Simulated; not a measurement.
# Pb3Sn3Au3, r2SCAN: a self-consistent calculation at fixed positions

Program: an electronic-structure code (development build), plane waves with its own PAW datasets. The cell is a known structure type with other elements put in, at an estimated volume. It was generated, and needn't be a real material.

## Input

Lengths are in Å, energies in eV and positions fractional. Keys for the starting density, mixing and convergence are left out.

```yaml
crystal:
  lattice:
    - [4.048523, 7.012244, 0.0]
    - [-4.048523, 7.012244, 0.0]
    - [0.0, 0.0, 3.940426]
  atoms:
    - { symbol: Pb, position: [0.40152, 0.59848, 0.0] }
    - { symbol: Pb, position: [0.59848, 0.0, 0.0] }
    - { symbol: Pb, position: [0.0, 0.40152, 0.0] }
    - { symbol: Sn, position: [0.73417, 0.26583, 0.5] }
    - { symbol: Sn, position: [0.26583, 0.0, 0.5] }
    - { symbol: Sn, position: [0.0, 0.73417, 0.5] }
    - { symbol: Au, position: [0.3333, 0.3334, 0.5] }
    - { symbol: Au, position: [0.6667, 0.6666, 0.5] }
    - { symbol: Au, position: [0.0, 0.0, 0.0] }
kpoints:
  mp_grid: { grid: [3, 3, 5], shift: [0.0, 0.0, 0.5] }
magnetization:
  spin_polarized: false
scf:
  occupations: { method: fermi_dirac }
  lower_state_search: "off"
hamiltonian:
  pseudopotentials: { kind: paw }
  xc: r2scan
basis:
  ecutwfc: 500
```

## Result

- Free energy: -93369.2855 eV per cell, -10374.3651 eV per atom (its zero depends on the PAW datasets)
- Energy extrapolated to zero smearing: -93369.2232 eV per cell
- Valence electrons: 141
- k-points at the start of the run: 12
- Spin: not polarised

Electrons near each atom are the smooth valence density's integral over a sphere (radii in Å: Pb 1.40, Sn 1.40, Au 1.40). The spheres may overlap, only waves up to 11 Å⁻¹ are summed, and the values aren't ionic charges.

| Atom | Electrons |
|---|---|
| Pb 1 | 11.96 |
| Pb 2 | 11.96 |
| Pb 3 | 11.96 |
| Sn 4 | 12.15 |
| Sn 5 | 12.15 |
| Sn 6 | 12.15 |
| Au 7 | 17.82 |
| Au 8 | 17.82 |
| Au 9 | 17.87 |

Long-wave Fourier components of the smooth valence density, as its integral over the cell times exp(-iG·r), in electrons:

| h k l | d, Å | Re | Im |
|---|---|---|---|
| 0 1 0 | 7.012 | 2.23 | 0.00 |
| 1 0 0 | 7.012 | 2.25 | 0.00 |
| 1 1 0 | 7.012 | 2.25 | 0.00 |
| 1 -1 0 | 4.048 | 19.0 | -1.81 |
| 1 2 0 | 4.048 | 19.0 | -1.81 |
| 2 1 0 | 4.048 | 19.0 | 1.81 |
| 0 0 1 | 3.940 | -15.7 | 0.00 |
| 0 2 0 | 3.506 | 5.44 | 0.00 |
| 2 0 0 | 3.506 | 5.41 | 0.00 |
| 2 2 0 | 3.506 | 5.41 | 0.00 |
| 0 1 1 | 3.435 | 13.6 | 0.00 |
| 0 1 -1 | 3.435 | 13.6 | 0.00 |
| 1 0 1 | 3.435 | 13.6 | 0.00 |
| 1 0 -1 | 3.435 | 13.6 | 0.00 |

This state isn't known to be the ground state.
